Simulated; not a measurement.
# Rh3Cr3As3, PBE: a self-consistent calculation at fixed positions

Program: an electronic-structure code (development build), plane waves with its own PAW datasets. The cell is strained, with displaced atoms. It was generated, and needn't be a real material.

## Input

Lengths are in Å, energies in eV and positions fractional. Keys for the starting density, mixing and convergence are left out.

```yaml
crystal:
  lattice:
    - [6.392415, -0.011351, -0.199173]
    - [-3.206038, 5.369502, 0.220119]
    - [-0.115997, 0.081057, 3.734593]
  atoms:
    - { symbol: Rh, position: [0.241371, 0.991774, 0.976194] }
    - { symbol: Rh, position: [0.7719, 0.732532, 0.997022] }
    - { symbol: Rh, position: [0.981006, 0.262275, 0.976178] }
    - { symbol: Cr, position: [0.541236, 0.968911, 0.470267] }
    - { symbol: Cr, position: [0.421061, 0.356369, 0.558008] }
    - { symbol: Cr, position: [0.026016, 0.619201, 0.551842] }
    - { symbol: As, position: [0.032855, 0.020781, 0.507242] }
    - { symbol: As, position: [0.350394, 0.705142, 0.942788] }
    - { symbol: As, position: [0.645559, 0.319277, 0.027925] }
kpoints:
  mp_grid: { grid: [4, 4, 5], shift: [0.0, 0.0, 0.0] }
magnetization:
  spin_polarized: false
scf:
  occupations: { method: fermi_dirac }
  lower_state_search: "off"
hamiltonian:
  pseudopotentials: { kind: paw }
  xc: pbe
basis:
  ecutwfc: 420
```

## Result

- Free energy: -43908.1956 eV per cell, -4878.6884 eV per atom (its zero depends on the PAW datasets)
- Energy extrapolated to zero smearing: -43907.9975 eV per cell
- Valence electrons: 138
- k-points at the start of the run: 42
- Spin: not polarised

Electrons near each atom are the smooth valence density's integral over a sphere (radii in Å: Rh 1.40, Cr 1.40, As 1.40). The spheres may overlap, only waves up to 11 Å⁻¹ are summed, and the values aren't ionic charges.

| Atom | Electrons |
|---|---|
| Rh 1 | 17.15 |
| Rh 2 | 16.59 |
| Rh 3 | 16.49 |
| Cr 4 | 13.55 |
| Cr 5 | 13.66 |
| Cr 6 | 13.53 |
| As 7 | 14.98 |
| As 8 | 14.80 |
| As 9 | 14.92 |

Long-wave Fourier components of the smooth valence density, as its integral over the cell times exp(-iG·r), in electrons:

| h k l | d, Å | Re | Im |
|---|---|---|---|
| 1 -1 0 | 5.488 | 0.42 | -12.4 |
| 1 0 0 | 5.481 | 3.93 | -5.92 |
| 0 1 0 | 5.360 | 11.1 | 0.82 |
| 0 0 1 | 3.726 | 17.1 | 11.8 |
| 1 -1 -1 | 3.198 | -3.99 | -0.19 |
| 2 -1 0 | 3.192 | 8.96 | 8.60 |
| 1 0 -1 | 3.127 | -9.22 | 4.19 |
| 0 1 1 | 3.125 | -8.16 | -3.39 |
| 1 -2 0 | 3.120 | 7.10 | 4.03 |
| 1 1 0 | 3.116 | 6.07 | -8.76 |
| 1 0 1 | 3.038 | 7.25 | 9.87 |
| 0 1 -1 | 2.998 | -2.64 | 5.39 |
| 1 -1 1 | 2.980 | -4.79 | 2.09 |
| 2 -2 0 | 2.744 | 6.03 | -16.8 |

This state isn't known to be the ground state.
